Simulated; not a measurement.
# LaS3, PBE: a self-consistent calculation at fixed positions

Program: an electronic-structure code (development build), plane waves with its own PAW datasets. The cell is a known structure type with other elements put in, then strained and with its atoms displaced. It was generated, and needn't be a real material.

## Input

Lengths are in Å, energies in eV and positions fractional. Keys for the starting density, mixing and convergence are left out.

```yaml
crystal:
  lattice:
    - [4.392113, -0.025611, 0.03831]
    - [-0.025611, 4.369748, -0.036869]
    - [0.03831, -0.036869, 4.37127]
  atoms:
    - { symbol: La, position: [0.013363, 0.957368, 0.97932] }
    - { symbol: S, position: [0.975714, 0.4152, 0.546569] }
    - { symbol: S, position: [0.481774, 0.980214, 0.582343] }
    - { symbol: S, position: [0.417824, 0.548635, 0.974245] }
kpoints:
  mp_grid: { grid: [4, 4, 4], shift: [0.5, 0.5, 0.5] }
magnetization:
  spin_polarized: false
scf:
  occupations: { method: methfessel_paxton, width: 0.03 }
  lower_state_search: "off"
hamiltonian:
  pseudopotentials: { kind: paw }
  xc: pbe
basis:
  ecutwfc: 420
```

## Result

- Free energy: -8958.8188 eV per cell, -2239.7047 eV per atom (its zero depends on the PAW datasets)
- Energy extrapolated to zero smearing: -8958.8187 eV per cell
- Valence electrons: 29
- k-points at the start of the run: 32
- Spin: not polarised

Electrons near each atom are the smooth valence density's integral over a sphere (radii in Å: La 1.40, S 1.32). The spheres may overlap, only waves up to 11 Å⁻¹ are summed, and the values aren't ionic charges.

| Atom | Electrons |
|---|---|
| La 1 | 8.34 |
| S 2 | 5.18 |
| S 3 | 5.20 |
| S 4 | 5.27 |

Long-wave Fourier components of the smooth valence density, as its integral over the cell times exp(-iG·r), in electrons:

| h k l | d, Å | Re | Im |
|---|---|---|---|
| 1 0 0 | 4.391 | 2.98 | -2.44 |
| 0 0 1 | 4.370 | 3.06 | 4.74 |
| 0 1 0 | 4.369 | 2.91 | 1.41 |
| 1 0 1 | 3.125 | 1.87 | -2.25 |
| 0 1 -1 | 3.116 | 1.35 | 2.14 |
| 1 -1 0 | 3.115 | 0.49 | 1.61 |
| 1 1 0 | 3.080 | 2.04 | -1.12 |
| 1 0 -1 | 3.071 | 1.24 | -1.52 |
| 0 1 1 | 3.064 | 1.32 | 3.79 |
| 1 -1 1 | 2.566 | 7.02 | -1.24 |
| 1 1 1 | 2.518 | 7.82 | 1.73 |
| 1 1 -1 | 2.517 | 7.00 | 3.05 |
| 1 -1 -1 | 2.508 | 7.04 | 0.50 |
| 2 0 0 | 2.196 | 4.74 | 1.29 |

This state isn't known to be the ground state.
